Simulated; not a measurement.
# Ba2BiYO6, PBE: a self-consistent calculation at fixed positions

Program: an electronic-structure code (development build), plane waves with its own PAW datasets. The cell matches entry 2002487 of the Crystallography Open Database, at 1.032 times its volume per atom.

## Input

Lengths are in Å, energies in eV and positions fractional. Keys for the starting density, mixing and convergence are left out.

```yaml
crystal:
  lattice:
    - [0.0, 4.329916, 4.329916]
    - [4.329916, 0.0, 4.329916]
    - [4.329916, 4.329916, 0.0]
  atoms:
    - { symbol: Ba, position: [0.25, 0.25, 0.25] }
    - { symbol: Ba, position: [0.75, 0.75, 0.75] }
    - { symbol: Bi, position: [0.0, 0.0, 0.0] }
    - { symbol: "Y", position: [0.5, 0.5, 0.5] }
    - { symbol: O, position: [0.754, 0.246, 0.246] }
    - { symbol: O, position: [0.246, 0.754, 0.246] }
    - { symbol: O, position: [0.246, 0.754, 0.754] }
    - { symbol: O, position: [0.754, 0.246, 0.754] }
    - { symbol: O, position: [0.246, 0.246, 0.754] }
    - { symbol: O, position: [0.754, 0.754, 0.246] }
kpoints:
  mp_grid: { grid: [4, 4, 4], shift: [0.0, 0.0, 0.0] }
magnetization:
  spin_polarized: false
scf:
  occupations: { method: methfessel_paxton, width: 0.0104 }
  lower_state_search: "off"
hamiltonian:
  pseudopotentials: { kind: paw }
  xc: pbe
basis:
  ecutwfc: 420
```

## Result

- Free energy: -31558.1621 eV per cell, -3155.8162 eV per atom (its zero depends on the PAW datasets)
- Energy extrapolated to zero smearing: -31558.1621 eV per cell
- Valence electrons: 82
- k-points at the start of the run: 8
- Spin: not polarised

Electrons near each atom are the smooth valence density's integral over a sphere (radii in Å: Ba 1.40, Bi 1.40, Y 1.40, O 0.95). The spheres may overlap, only waves up to 11 Å⁻¹ are summed, and the values aren't ionic charges.

| Atom | Electrons |
|---|---|
| Ba 1 | 7.33 |
| Ba 2 | 7.33 |
| Bi 3 | 13.07 |
| Y 4 | 9.22 |
| O 5 | 5.66 |
| O 6 | 5.66 |
| O 7 | 5.66 |
| O 8 | 5.66 |
| O 9 | 5.66 |
| O 10 | 5.66 |

Long-wave Fourier components of the smooth valence density, as its integral over the cell times exp(-iG·r), in electrons:

| h k l | d, Å | Re | Im |
|---|---|---|---|
| 0 0 1 | 5.000 | 4.15 | 0.00 |
| 0 1 0 | 5.000 | 4.15 | 0.00 |
| 1 0 0 | 5.000 | 4.15 | 0.00 |
| 1 1 1 | 5.000 | 4.15 | 0.00 |
| 0 1 1 | 4.330 | 17.1 | 0.00 |
| 1 0 1 | 4.330 | 17.1 | 0.00 |
| 1 1 0 | 4.330 | 17.1 | 0.00 |
| 0 1 -1 | 3.062 | 11.2 | 0.00 |
| 1 0 -1 | 3.062 | 11.2 | 0.00 |
| 1 1 2 | 3.062 | 11.2 | 0.00 |
| 1 -1 0 | 3.062 | 11.2 | 0.00 |
| 1 2 1 | 3.062 | 11.2 | 0.00 |
| 2 1 1 | 3.062 | 11.2 | 0.00 |
| 0 1 2 | 2.611 | 2.00 | 0.00 |

This state isn't known to be the ground state.
